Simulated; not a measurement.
# Ge2Gd, HSE06: a self-consistent calculation at fixed positions

Program: an electronic-structure code (development build), plane waves with its own PAW datasets. The cell is a known structure type with other elements put in, at an estimated volume. It was generated, and needn't be a real material.

## Input

Lengths are in Å, energies in eV and positions fractional. Keys for the starting density, mixing and convergence are left out.

```yaml
crystal:
  lattice:
    - [3.983611, 0.0, 0.0]
    - [-1.991805, 3.449913, 0.0]
    - [0.0, 0.0, 4.312047]
  atoms:
    - { symbol: Ge, position: [0.3333, 0.6667, 0.5] }
    - { symbol: Ge, position: [0.6666, 0.3333, 0.5] }
    - { symbol: Gd, position: [0.0, 0.0, 0.0], spin: 7.0 }
kpoints:
  mp_grid: { grid: [3, 3, 3], shift: [0, 0, 0] }
magnetization:
  spin_polarized: true
scf:
  occupations: { method: fermi_dirac }
hamiltonian:
  pseudopotentials: { kind: paw }
  xc: hse06
basis:
  ecutwfc: 420
```

## Result

The hybrid ran on the mesh above. Its free energy and density were then corrected to a 5×5×4 mesh, by adding the change that a PBE run showed between the two meshes.

- Free energy: -17927.6459 eV per cell, -5975.8820 eV per atom (its zero depends on the PAW datasets)
- Valence electrons: 46
- k-points at the start of the run: 8
- Spin: collinear
- Total spin moment of the cell: about 7.0 μB

Electrons near each atom are the smooth valence density's integral over a sphere (radii in Å: Ge 1.40, Gd 1.40). The spheres may overlap, only waves up to 11 Å⁻¹ are summed, and the values aren't ionic charges. The spin moments are the program's own, from other spheres that don't overlap.

| Atom | Electrons | Spin moment, μB |
|---|---|---|
| Ge 1 | 13.38 | -0.01 |
| Ge 2 | 13.38 | -0.01 |
| Gd 3 | 15.75 | 7.07 |

Long-wave Fourier components of the smooth valence density, as its integral over the cell times exp(-iG·r), in electrons:

| h k l | d, Å | Re | Im |
|---|---|---|---|
| 0 0 1 | 4.312 | -9.59 | 0.00 |
| 0 1 0 | 3.450 | 1.11 | 0.00 |
| 1 0 0 | 3.450 | 1.10 | 0.00 |
| 1 -1 0 | 3.450 | 1.10 | 0.00 |
| 0 1 1 | 2.694 | 18.4 | 0.00 |
| 0 1 -1 | 2.694 | 18.4 | 0.00 |
| 1 0 1 | 2.694 | 18.4 | 0.00 |
| 1 0 -1 | 2.694 | 18.4 | 0.00 |
| 1 -1 1 | 2.694 | 18.4 | 0.00 |
| 1 -1 -1 | 2.694 | 18.4 | 0.00 |
| 0 0 2 | 2.156 | 22.6 | 0.00 |
| 1 1 0 | 1.992 | 21.0 | 0.00 |
| 1 -2 0 | 1.992 | 21.0 | 0.00 |
| 2 -1 0 | 1.992 | 21.0 | 0.01 |

This state isn't known to be the ground state.
